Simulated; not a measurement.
# Si2YbW2, PBE: a self-consistent calculation at fixed positions

Program: an electronic-structure code (development build), plane waves with its own PAW datasets. The cell is a known structure type with other elements put in, at an estimated volume. It was generated, and needn't be a real material.

## Input

Lengths are in Å, energies in eV and positions fractional. Keys for the starting density, mixing and convergence are left out.

```yaml
crystal:
  lattice:
    - [0.0, 4.112872, 0.0]
    - [4.112872, 0.0, 0.0]
    - [2.056436, 2.056436, -5.095526]
  atoms:
    - { symbol: Si, position: [0.375, 0.375, 0.25] }
    - { symbol: Si, position: [0.625, 0.625, 0.75] }
    - { symbol: Yb, position: [0.0, 0.0, 0.0] }
    - { symbol: W, position: [0.75, 0.25, 0.5] }
    - { symbol: W, position: [0.25, 0.75, 0.5] }
kpoints:
  mp_grid: { grid: [5, 5, 4], shift: [0.0, 0.0, 0.5] }
magnetization:
  spin_polarized: false
scf:
  occupations: { method: fermi_dirac }
  lower_state_search: "off"
hamiltonian:
  pseudopotentials: { kind: paw }
  xc: pbe
basis:
  ecutwfc: 420
```

## Result

- Free energy: -35836.8069 eV per cell, -7167.3614 eV per atom (its zero depends on the PAW datasets)
- Energy extrapolated to zero smearing: -35836.7008 eV per cell
- Valence electrons: 60
- k-points at the start of the run: 30
- Spin: not polarised

Electrons near each atom are the smooth valence density's integral over a sphere (radii in Å: Si 1.40, Yb 1.40, W 1.40). The spheres may overlap, only waves up to 11 Å⁻¹ are summed, and the values aren't ionic charges.

| Atom | Electrons |
|---|---|
| Si 1 | 4.12 |
| Si 2 | 4.12 |
| Yb 3 | 22.05 |
| W 4 | 12.77 |
| W 5 | 12.77 |

Long-wave Fourier components of the smooth valence density, as its integral over the cell times exp(-iG·r), in electrons:

| h k l | d, Å | Re | Im |
|---|---|---|---|
| 0 0 1 | 5.096 | -1.56 | 0.00 |
| 0 1 0 | 3.814 | 15.9 | 0.00 |
| 0 1 1 | 3.814 | 15.9 | 0.00 |
| 1 0 0 | 3.814 | 15.9 | 0.00 |
| 1 0 1 | 3.814 | 15.9 | 0.00 |
| 1 1 1 | 2.908 | 3.97 | 0.00 |
| 1 -1 0 | 2.908 | 3.97 | 0.00 |
| 0 1 2 | 2.619 | 16.1 | 0.00 |
| 0 1 -1 | 2.619 | 16.1 | 0.00 |
| 1 0 2 | 2.619 | 16.1 | 0.00 |
| 1 0 -1 | 2.619 | 16.1 | 0.00 |
| 0 0 2 | 2.548 | 25.2 | 0.00 |
| 1 1 0 | 2.526 | 26.3 | 0.00 |
| 1 1 2 | 2.526 | 26.3 | 0.00 |

This state isn't known to be the ground state.
